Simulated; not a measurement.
# YO6Ba2Mo, PBE: a self-consistent calculation at fixed positions

Program: an electronic-structure code (development build), plane waves with its own PAW datasets. The cell is a known structure type with other elements put in, at an estimated volume. It was generated, and needn't be a real material.

## Input

Lengths are in Å, energies in eV and positions fractional. Keys for the starting density, mixing and convergence are left out.

```yaml
crystal:
  lattice:
    - [0.0, 4.186703, 4.186703]
    - [4.186703, 0.0, 4.186703]
    - [4.186703, 4.186703, 0.0]
  atoms:
    - { symbol: "Y", position: [0.0, 0.0, 0.0] }
    - { symbol: O, position: [0.7335, 0.2665, 0.2665] }
    - { symbol: O, position: [0.2665, 0.7335, 0.2665] }
    - { symbol: O, position: [0.2665, 0.7335, 0.7335] }
    - { symbol: O, position: [0.7335, 0.2665, 0.7335] }
    - { symbol: O, position: [0.2665, 0.2665, 0.7335] }
    - { symbol: O, position: [0.7335, 0.7335, 0.2665] }
    - { symbol: Ba, position: [0.25, 0.25, 0.25] }
    - { symbol: Ba, position: [0.75, 0.75, 0.75] }
    - { symbol: Mo, position: [0.5, 0.5, 0.5] }
kpoints:
  mp_grid: { grid: [4, 4, 4], shift: [0.0, 0.0, 0.0] }
magnetization:
  spin_polarized: false
scf:
  occupations: { method: fermi_dirac }
  lower_state_search: "off"
hamiltonian:
  pseudopotentials: { kind: paw }
  xc: pbe
basis:
  ecutwfc: 420
```

## Result

- Free energy: -24121.6329 eV per cell, -2412.1633 eV per atom (its zero depends on the PAW datasets)
- Energy extrapolated to zero smearing: -24121.5698 eV per cell
- Valence electrons: 81
- k-points at the start of the run: 8
- Spin: not polarised

Electrons near each atom are the smooth valence density's integral over a sphere (radii in Å: Y 1.40, O 0.95, Ba 1.40, Mo 1.40). The spheres may overlap, only waves up to 11 Å⁻¹ are summed, and the values aren't ionic charges.

| Atom | Electrons |
|---|---|
| Y 1 | 9.22 |
| O 2 | 5.72 |
| O 3 | 5.72 |
| O 4 | 5.72 |
| O 5 | 5.72 |
| O 6 | 5.72 |
| O 7 | 5.72 |
| Ba 8 | 7.38 |
| Ba 9 | 7.38 |
| Mo 10 | 13.53 |

Long-wave Fourier components of the smooth valence density, as its integral over the cell times exp(-iG·r), in electrons:

| h k l | d, Å | Re | Im |
|---|---|---|---|
| 0 0 1 | 4.834 | -6.14 | 0.00 |
| 0 1 0 | 4.834 | -6.14 | 0.00 |
| 1 0 0 | 4.834 | -6.14 | 0.00 |
| 1 1 1 | 4.834 | -6.14 | 0.00 |
| 0 1 1 | 4.187 | 16.8 | 0.00 |
| 1 0 1 | 4.187 | 16.8 | 0.00 |
| 1 1 0 | 4.187 | 16.8 | 0.00 |
| 0 1 -1 | 2.960 | 10.7 | 0.00 |
| 1 0 -1 | 2.960 | 10.7 | 0.00 |
| 1 1 2 | 2.960 | 10.7 | 0.00 |
| 1 2 1 | 2.960 | 10.7 | 0.00 |
| 1 -1 0 | 2.960 | 10.7 | 0.00 |
| 2 1 1 | 2.960 | 10.7 | 0.00 |
| 0 1 2 | 2.525 | -1.12 | 0.00 |

This state isn't known to be the ground state.
